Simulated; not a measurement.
# Cd2Pd2O8, a composed functional: a self-consistent calculation at fixed positions

Program: an electronic-structure code (development build), plane waves with its own PAW datasets. The cell is a known structure type with other elements put in, then strained and with its atoms displaced. It was generated, and needn't be a real material.

## Input

Lengths are in Å, energies in eV and positions fractional. Keys for the starting density, mixing and convergence are left out.

```yaml
crystal:
  lattice:
    - [2.911708, 4.482924, -0.00975]
    - [2.837676, -4.434735, -0.01711]
    - [0.032764, -0.005843, -7.092984]
  atoms:
    - { symbol: Cd, position: [0.000416, 0.980403, 0.001816] }
    - { symbol: Cd, position: [0.988505, 0.985619, 0.493066] }
    - { symbol: Pd, position: [0.337395, 0.642832, 0.746295] }
    - { symbol: Pd, position: [0.625577, 0.337816, 0.251573] }
    - { symbol: O, position: [0.240011, 0.76396, 0.967837] }
    - { symbol: O, position: [0.745793, 0.232545, 0.46229] }
    - { symbol: O, position: [0.752704, 0.244954, 0.038855] }
    - { symbol: O, position: [0.24251, 0.764989, 0.529656] }
    - { symbol: O, position: [0.247934, 0.271719, 0.750062] }
    - { symbol: O, position: [0.771285, 0.725396, 0.248616] }
    - { symbol: O, position: [0.265179, 0.232235, 0.245445] }
    - { symbol: O, position: [0.720665, 0.747666, 0.745985] }
kpoints:
  mp_grid: { grid: [4, 4, 3], shift: [0.5, 0.5, 0.5] }
magnetization:
  spin_polarized: false
scf:
  occupations: { method: fermi_dirac }
  lower_state_search: "off"
hamiltonian:
  pseudopotentials: { kind: paw }
  xc:
    exchange: { pbe: { weight: 1.0, kappa: 1.015, mu: 0.2153 } }
    correlation: { pbe: { weight: 1.0, beta: 0.0729 } }
basis:
  ecutwfc: 420
```

## Result

- Free energy: -34965.3479 eV per cell, -2913.7790 eV per atom (its zero depends on the PAW datasets)
- Energy extrapolated to zero smearing: -34965.2615 eV per cell
- Valence electrons: 124
- k-points at the start of the run: 24
- Spin: not polarised

Electrons near each atom are the smooth valence density's integral over a sphere (radii in Å: Cd 1.40, Pd 1.40, O 0.95). The spheres may overlap, only waves up to 11 Å⁻¹ are summed, and the values aren't ionic charges.

| Atom | Electrons |
|---|---|
| Cd 1 | 18.77 |
| Cd 2 | 18.75 |
| Pd 3 | 18.21 |
| Pd 4 | 18.48 |
| O 5 | 5.57 |
| O 6 | 5.56 |
| O 7 | 5.54 |
| O 8 | 5.57 |
| O 9 | 5.58 |
| O 10 | 5.60 |
| O 11 | 5.64 |
| O 12 | 5.54 |

Long-wave Fourier components of the smooth valence density, as its integral over the cell times exp(-iG·r), in electrons:

| h k l | d, Å | Re | Im |
|---|---|---|---|
| 0 0 1 | 7.093 | -0.47 | -1.49 |
| 1 0 0 | 4.869 | 15.2 | -0.98 |
| 0 1 0 | 4.795 | 17.0 | 2.61 |
| 1 -1 0 | 4.458 | 23.8 | -4.52 |
| 1 0 1 | 4.027 | 26.2 | -0.59 |
| 1 0 -1 | 4.001 | -24.9 | -1.86 |
| 0 1 1 | 3.989 | -26.4 | -2.62 |
| 0 1 -1 | 3.957 | 26.0 | 2.86 |
| 1 -1 -1 | 3.778 | 28.7 | -0.50 |
| 1 -1 1 | 3.772 | -28.4 | -3.63 |
| 0 0 2 | 3.546 | 2.34 | 0.08 |
| 1 0 2 | 2.876 | 40.1 | 3.17 |
| 1 1 0 | 2.874 | 47.1 | 7.40 |
| 0 1 2 | 2.863 | 40.9 | 5.05 |

This state isn't known to be the ground state.
